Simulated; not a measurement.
# Mg4Pt2Si2, PBE: a self-consistent calculation at fixed positions

Program: an electronic-structure code (development build), plane waves with its own PAW datasets. The cell matches entry 9007784 of the Crystallography Open Database, at 0.981 times its volume per atom.

## Input

Lengths are in Å, energies in eV and positions fractional. Keys for the starting density, mixing and convergence are left out.

```yaml
crystal:
  lattice:
    - [2.113536, 3.66075, 0.0]
    - [-2.113536, 3.66075, 0.0]
    - [0.0, 0.0, 8.48793]
  atoms:
    - { symbol: Mg, position: [0.33333, 0.33334, 0.5782] }
    - { symbol: Mg, position: [0.66666, 0.66667, 0.0782] }
    - { symbol: Mg, position: [0.33333, 0.33334, 0.9218] }
    - { symbol: Mg, position: [0.66667, 0.66667, 0.4218] }
    - { symbol: Pt, position: [0.33333, 0.33334, 0.25] }
    - { symbol: Pt, position: [0.66666, 0.66667, 0.75] }
    - { symbol: Si, position: [0.0, 0.0, 0.25] }
    - { symbol: Si, position: [0.0, 0.0, 0.75] }
kpoints:
  mp_grid: { grid: [5, 5, 2], shift: [0.0, 0.0, 0.5] }
magnetization:
  spin_polarized: false
scf:
  occupations: { method: fermi_dirac }
  lower_state_search: "off"
hamiltonian:
  pseudopotentials: { kind: paw }
  xc: pbe
basis:
  ecutwfc: 420
```

## Result

- Free energy: -34017.5997 eV per cell, -4252.2000 eV per atom (its zero depends on the PAW datasets)
- Energy extrapolated to zero smearing: -34017.5518 eV per cell
- Valence electrons: 84
- k-points at the start of the run: 5
- Spin: not polarised

Electrons near each atom are the smooth valence density's integral over a sphere (radii in Å: Mg 1.40, Pt 1.40, Si 1.40). The spheres may overlap, only waves up to 11 Å⁻¹ are summed, and the values aren't ionic charges.

| Atom | Electrons |
|---|---|
| Mg 1 | 9.16 |
| Mg 2 | 9.16 |
| Mg 3 | 9.16 |
| Mg 4 | 9.16 |
| Pt 5 | 17.27 |
| Pt 6 | 17.27 |
| Si 7 | 3.59 |
| Si 8 | 3.59 |

Long-wave Fourier components of the smooth valence density, as its integral over the cell times exp(-iG·r), in electrons:

| h k l | d, Å | Re | Im |
|---|---|---|---|
| 0 0 2 | 4.244 | -14.0 | 0.00 |
| 0 1 0 | 3.661 | -24.8 | 0.00 |
| 1 0 0 | 3.661 | -24.8 | 0.00 |
| 1 1 0 | 3.661 | -24.8 | 0.00 |
| 0 1 1 | 3.361 | -8.56 | 0.00 |
| 0 1 -1 | 3.361 | 8.56 | 0.00 |
| 1 1 1 | 3.361 | 8.56 | 0.00 |
| 1 1 -1 | 3.361 | -8.56 | 0.00 |
| 1 0 1 | 3.361 | -8.56 | 0.00 |
| 1 0 -1 | 3.361 | 8.56 | 0.00 |
| 0 1 2 | 2.772 | 0.80 | 0.00 |
| 0 1 -2 | 2.772 | 0.80 | 0.00 |
| 1 1 2 | 2.772 | 0.80 | 0.00 |
| 1 1 -2 | 2.772 | 0.80 | 0.00 |

This state isn't known to be the ground state.
